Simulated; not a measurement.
# CoCrRh, PBE: a self-consistent calculation at fixed positions

Program: an electronic-structure code (development build), plane waves with its own PAW datasets. The cell is a known structure type with other elements put in, at an estimated volume, with no exact symmetry. It was generated, and needn't be a real material.

## Input

Lengths are in Å, energies in eV and positions fractional. Keys for the starting density, mixing and convergence are left out.

```yaml
crystal:
  lattice:
    - [2.5589437, -0.08057969, -0.02965368]
    - [-1.31268683, 2.15918758, -0.00731343]
    - [0.02214319, -0.05264921, 6.0952842]
  atoms:
    - { symbol: Co, position: [0.966332972, 0.967448903, 0.014891318], spin: 1.81, spin_axis: [0.0, 0.0, 1.0] }
    - { symbol: Cr, position: [0.326318354, 0.696845422, 0.336085278], spin: 1.81, spin_axis: [0.86603, 0.0, -0.5] }
    - { symbol: Rh, position: [0.653301097, 0.351669768, 0.65601182] }
kpoints:
  mp_grid: { grid: [8, 8, 3], shift: [0.5, 0.5, 0.5] }
magnetization:
  noncollinear: true
  spin_orbit: false
scf:
  occupations: { method: fermi_dirac }
hamiltonian:
  pseudopotentials: { kind: paw }
  xc: pbe
basis:
  ecutwfc: 420
```

## Result

The moments were held by a constraint that the input above leaves out: spin_locking {"lock_directions": true}.

- Free energy: -14906.0412 eV per cell, -4968.6804 eV per atom (its zero depends on the PAW datasets)
- Energy extrapolated to zero smearing: -14905.9857 eV per cell
- Valence electrons: 48
- k-points at the start of the run: 96
- Spin: spinor wavefunctions, with every site's spin moment under 0.01 μB

Electrons near each atom are the smooth valence density's integral over a sphere (radii in Å: Co 1.39, Cr 1.40, Rh 1.40). The spheres may overlap, only waves up to 11 Å⁻¹ are summed, and the values aren't ionic charges.

| Atom | Electrons |
|---|---|
| Co 1 | 17.19 |
| Cr 2 | 14.34 |
| Rh 3 | 17.12 |

Long-wave Fourier components of the smooth valence density, as its integral over the cell times exp(-iG·r), in electrons:

| h k l | d, Å | Re | Im |
|---|---|---|---|
| 0 0 1 | 6.094 | 0.77 | 0.25 |
| 0 0 2 | 3.047 | 3.93 | -4.01 |
| 1 -1 0 | 2.236 | 2.89 | -1.96 |
| 1 0 0 | 2.145 | 2.41 | 1.92 |
| 0 1 0 | 2.116 | 3.19 | 2.79 |
| 1 -1 1 | 2.101 | 23.5 | 2.50 |
| 1 -1 -1 | 2.097 | 3.69 | 0.04 |
| 1 0 -1 | 2.034 | 22.7 | 3.43 |
| 0 0 3 | 2.031 | 22.6 | -1.67 |
| 1 0 1 | 2.012 | 3.66 | 0.46 |
| 0 1 -1 | 2.012 | 2.71 | 4.12 |
| 0 1 1 | 1.987 | 22.3 | -0.60 |
| 1 -1 2 | 1.805 | 2.43 | -3.45 |
| 1 -1 -2 | 1.800 | 19.6 | 3.57 |
